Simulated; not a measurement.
# Al3Tm2Si2, PBE +U: a self-consistent calculation at fixed positions

Program: an electronic-structure code (development build), plane waves with its own PAW datasets. The cell is strained, with displaced atoms. It was generated, and needn't be a real material.

## Input

Lengths are in Å, energies in eV and positions fractional. Keys for the starting density, mixing and convergence are left out.

```yaml
crystal:
  lattice:
    - [0.023069, 3.969789, 0.031453]
    - [5.056643, -1.955982, -0.0669]
    - [1.265632, -0.043721, -6.402066]
  atoms:
    - { symbol: Al, position: [0.959246, 0.963211, 0.994692] }
    - { symbol: Tm, position: [0.624898, 0.239473, 0.64506], spin: 2.0 }
    - { symbol: Tm, position: [0.375401, 0.752001, 0.29924], spin: 2.0 }
    - { symbol: Al, position: [0.324284, 0.611377, 0.847048] }
    - { symbol: Al, position: [0.766501, 0.398148, 0.125671] }
    - { symbol: Si, position: [0.07389, 0.200148, 0.342717] }
    - { symbol: Si, position: [0.935043, 0.842217, 0.59792] }
kpoints:
  mp_grid: { grid: [5, 4, 3], shift: [0.5, 0.0, 0.0] }
magnetization:
  spin_polarized: true
scf:
  occupations: { method: fermi_dirac, width: 0.0152 }
hamiltonian:
  pseudopotentials: { kind: paw }
  xc: pbe
  hubbard:
    projectors: all-electron-ortho-atomic
    sites: [{ species: Tm, l: f, u_eff: 6.72 }]
basis:
  ecutwfc: 420
```

## Result

- Free energy: -28707.3996 eV per cell, -4101.0571 eV per atom (its zero depends on the PAW datasets)
- Energy extrapolated to zero smearing: -28707.3988 eV per cell
- Valence electrons: 63
- k-points at the start of the run: 31
- Spin: collinear
- Total spin moment of the cell: about 3.0 μB

Electrons near each atom are the smooth valence density's integral over a sphere (radii in Å: Al 1.40, Tm 1.40, Si 1.40). The spheres may overlap, only waves up to 11 Å⁻¹ are summed, and the values aren't ionic charges. The spin moments are the program's own, from other spheres that don't overlap.

| Atom | Electrons | Spin moment, μB |
|---|---|---|
| Al 1 | 2.08 | 0.00 |
| Tm 2 | 21.11 | 1.04 |
| Tm 3 | 20.91 | 2.00 |
| Al 4 | 2.10 | 0.00 |
| Al 5 | 2.30 | 0.00 |
| Si 6 | 3.80 | 0.00 |
| Si 7 | 3.61 | 0.00 |

Long-wave Fourier components of the smooth valence density, as its integral over the cell times exp(-iG·r), in electrons:

| h k l | d, Å | Re | Im |
|---|---|---|---|
| 0 0 1 | 6.388 | -18.4 | -3.77 |
| 0 1 0 | 4.962 | 2.73 | 0.04 |
| 0 1 1 | 4.375 | 26.2 | 6.64 |
| 1 0 0 | 3.704 | -20.9 | 0.48 |
| 1 -1 0 | 3.667 | -22.9 | 1.12 |
| 0 1 -1 | 3.581 | -28.9 | 4.54 |
| 1 -1 -1 | 3.312 | -10.0 | 2.03 |
| 1 0 1 | 3.293 | -10.6 | -2.41 |
| 0 0 2 | 3.194 | -16.9 | -6.60 |
| 1 0 -1 | 3.122 | 29.0 | -4.56 |
| 1 -1 1 | 3.063 | 28.9 | 4.51 |
| 0 1 2 | 2.976 | -22.7 | -9.04 |
| 1 1 0 | 2.559 | 19.5 | 0.71 |
| 1 -1 -2 | 2.524 | 26.5 | -10.5 |

A later search on this cell and these settings reached a lower state, so the state above isn't the ground state. An open f shell has many self-consistent states, and a run often ends in a higher one.
